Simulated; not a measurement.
# Si3ZnN, PBE0: a self-consistent calculation at fixed positions

Program: an electronic-structure code (development build), plane waves with its own PAW datasets. The cell is a known structure type with other elements put in, at an estimated volume. It was generated, and needn't be a real material.

## Input

Lengths are in Å, energies in eV and positions fractional. Keys for the starting density, mixing and convergence are left out.

```yaml
crystal:
  lattice:
    - [3.989075, 0.0, 0.0]
    - [0.0, 3.989075, 0.0]
    - [0.0, 0.0, 3.989075]
  atoms:
    - { symbol: Si, position: [0.0, 0.5, 0.5] }
    - { symbol: Si, position: [0.5, 0.0, 0.5] }
    - { symbol: Si, position: [0.5, 0.5, 0.0] }
    - { symbol: Zn, position: [0.0, 0.0, 0.0] }
    - { symbol: "N", position: [0.5, 0.5, 0.5] }
kpoints:
  mp_grid: { grid: [3, 3, 3], shift: [0, 0, 0] }
magnetization:
  spin_polarized: false
scf:
  occupations: { method: methfessel_paxton, width: 0.0104 }
hamiltonian:
  pseudopotentials: { kind: paw }
  xc: pbe0
basis:
  ecutwfc: 420
```

## Result

The hybrid ran on the mesh above. Its free energy and density were then corrected to a 5×5×5 mesh, by adding the change that a PBE run showed between the two meshes.

- Free energy: -5607.9095 eV per cell, -1121.5819 eV per atom (its zero depends on the PAW datasets)
- Valence electrons: 29
- k-points at the start of the run: 4
- Spin: not polarised

Electrons near each atom are the smooth valence density's integral over a sphere (radii in Å: Si 1.40, Zn 1.40, N 1.02). The spheres may overlap, only waves up to 11 Å⁻¹ are summed, and the values aren't ionic charges.

| Atom | Electrons |
|---|---|
| Si 1 | 3.60 |
| Si 2 | 3.60 |
| Si 3 | 3.60 |
| Zn 4 | 11.29 |
| N 5 | 5.22 |

Long-wave Fourier components of the smooth valence density, as its integral over the cell times exp(-iG·r), in electrons:

| h k l | d, Å | Re | Im |
|---|---|---|---|
| 0 0 1 | 3.989 | 3.82 | 0.00 |
| 0 1 0 | 3.989 | 3.82 | 0.00 |
| 1 0 0 | 3.989 | 3.82 | 0.00 |
| 0 1 1 | 2.821 | 10.5 | 0.00 |
| 0 1 -1 | 2.821 | 10.5 | 0.00 |
| 1 0 1 | 2.821 | 10.5 | 0.00 |
| 1 0 -1 | 2.821 | 10.5 | 0.00 |
| 1 1 0 | 2.821 | 10.5 | 0.00 |
| 1 -1 0 | 2.821 | 10.5 | 0.00 |
| 1 1 1 | 2.303 | 5.30 | 0.00 |
| 1 1 -1 | 2.303 | 5.30 | 0.00 |
| 1 -1 1 | 2.303 | 5.30 | 0.00 |
| 1 -1 -1 | 2.303 | 5.30 | 0.00 |
| 0 0 2 | 1.994 | 8.50 | 0.00 |

This state isn't known to be the ground state.
